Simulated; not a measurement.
# LiPbP, PBE: a self-consistent calculation at fixed positions

Program: an electronic-structure code (development build), plane waves with its own PAW datasets. The cell is a known structure type with other elements put in, then strained and with its atoms displaced. It was generated, and needn't be a real material.

## Input

Lengths are in Å, energies in eV and positions fractional. Keys for the starting density, mixing and convergence are left out.

```yaml
crystal:
  lattice:
    - [0.051564, 3.285194, 3.334775]
    - [3.325095, 0.00787, 3.378469]
    - [3.322943, 3.326737, 0.010022]
  atoms:
    - { symbol: Li, position: [0.762086, 0.773925, 0.73795] }
    - { symbol: Pb, position: [0.246789, 0.246612, 0.256942] }
    - { symbol: P, position: [0.000688, 0.992912, 0.015456] }
kpoints:
  mp_grid: { grid: [5, 5, 5], shift: [0.5, 0.0, 0.0] }
magnetization:
  spin_polarized: false
scf:
  occupations: { method: cold, width: 0.0332 }
  lower_state_search: "off"
hamiltonian:
  pseudopotentials: { kind: paw }
  xc: pbe
basis:
  ecutwfc: 420
```

## Result

- Free energy: -12867.2284 eV per cell, -4289.0761 eV per atom (its zero depends on the PAW datasets)
- Energy extrapolated to zero smearing: -12867.2284 eV per cell
- Valence electrons: 22
- k-points at the start of the run: 63
- Spin: not polarised

Electrons near each atom are the smooth valence density's integral over a sphere (radii in Å: Li 1.40, Pb 1.40, P 1.39). The spheres may overlap, only waves up to 11 Å⁻¹ are summed, and the values aren't ionic charges.

| Atom | Electrons |
|---|---|
| Li 1 | 2.51 |
| Pb 2 | 11.99 |
| P 3 | 4.36 |

Long-wave Fourier components of the smooth valence density, as its integral over the cell times exp(-iG·r), in electrons:

| h k l | d, Å | Re | Im |
|---|---|---|---|
| 1 1 1 | 3.857 | 2.51 | 7.07 |
| 0 1 0 | 3.844 | 3.31 | -7.08 |
| 0 0 1 | 3.841 | 2.21 | -7.46 |
| 1 0 0 | 3.777 | 3.08 | -7.11 |
| 1 1 0 | 3.351 | -7.93 | 0.18 |
| 1 0 1 | 3.302 | -7.94 | -0.03 |
| 0 1 1 | 3.298 | -7.92 | 0.21 |
| 1 2 1 | 2.370 | 7.97 | -0.39 |
| 0 1 -1 | 2.364 | 7.96 | 0.11 |
| 1 1 2 | 2.351 | 7.90 | -0.49 |
| 2 1 1 | 2.340 | 7.84 | -0.30 |
| 1 0 -1 | 2.332 | 7.79 | 0.19 |
| 1 -1 0 | 2.316 | 7.75 | 0.09 |
| 1 2 0 | 2.027 | -0.56 | 3.02 |

This state isn't known to be the ground state.
